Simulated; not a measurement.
# SnSe4Cu2Zn, B3LYP: a self-consistent calculation at fixed positions

Program: an electronic-structure code (development build), plane waves with its own PAW datasets. The cell is strained, with displaced atoms. It was generated, and needn't be a real material.

## Input

Lengths are in Å, energies in eV and positions fractional. Keys for the starting density, mixing and convergence are left out.

```yaml
crystal:
  lattice:
    - [-0.13198, 5.925132, 0.199528]
    - [5.70448, -0.13198, 0.014239]
    - [2.772059, 2.697724, -5.714144]
  atoms:
    - { symbol: Sn, position: [0.505512, 0.479242, 0.009966] }
    - { symbol: Se, position: [0.629273, 0.638993, 0.246123] }
    - { symbol: Se, position: [0.349958, 0.865217, 0.752083] }
    - { symbol: Se, position: [0.106434, 0.098277, 0.262605] }
    - { symbol: Se, position: [0.910939, 0.382417, 0.734934] }
    - { symbol: Cu, position: [0.736827, 0.266885, 0.485207] }
    - { symbol: Cu, position: [0.239699, 0.743723, 0.48442] }
    - { symbol: Zn, position: [0.99445, 0.0034, 0.99506] }
kpoints:
  mp_grid: { grid: [2, 2, 2], shift: [0, 0, 0] }
magnetization:
  spin_polarized: false
scf:
  occupations: { method: fermi_dirac }
hamiltonian:
  pseudopotentials: { kind: paw }
  xc: b3lyp
basis:
  ecutwfc: 420
```

## Result

The hybrid ran on the mesh above. Its free energy and density were then corrected to a 4×4×3 mesh, by adding the change that a BLYP run showed between the two meshes.

- Free energy: -44550.3834 eV per cell, -5568.7979 eV per atom (its zero depends on the PAW datasets)
- Valence electrons: 128
- k-points at the start of the run: 8
- Spin: not polarised

Electrons near each atom are the smooth valence density's integral over a sphere (radii in Å: Sn 1.40, Se 1.40, Cu 1.40, Zn 1.40). The spheres may overlap, only waves up to 11 Å⁻¹ are summed, and the values aren't ionic charges.

| Atom | Electrons |
|---|---|
| Sn 1 | 12.19 |
| Se 2 | 15.19 |
| Se 3 | 15.07 |
| Se 4 | 15.11 |
| Se 5 | 15.10 |
| Cu 6 | 18.37 |
| Cu 7 | 18.60 |
| Zn 8 | 11.31 |

Long-wave Fourier components of the smooth valence density, as its integral over the cell times exp(-iG·r), in electrons:

| h k l | d, Å | Re | Im |
|---|---|---|---|
| 0 0 1 | 5.811 | -14.6 | -3.69 |
| 1 0 0 | 5.419 | 3.84 | -1.72 |
| 0 1 0 | 5.132 | -1.84 | 2.07 |
| 1 0 1 | 5.129 | 2.54 | 4.06 |
| 0 1 1 | 5.103 | 3.32 | -1.92 |
| 1 -1 0 | 4.200 | -12.9 | -3.43 |
| 1 1 1 | 4.012 | -13.0 | -4.74 |
| 1 -1 -1 | 3.475 | 50.1 | 46.8 |
| 1 1 0 | 3.384 | 49.8 | -43.5 |
| 1 0 -1 | 3.346 | -5.89 | -2.03 |
| 1 -1 1 | 3.337 | 46.7 | -41.4 |
| 1 1 2 | 3.225 | 44.7 | 52.5 |
| 0 1 -1 | 3.215 | 1.23 | 1.97 |
| 0 1 2 | 3.193 | -3.35 | 0.31 |

This state isn't known to be the ground state.
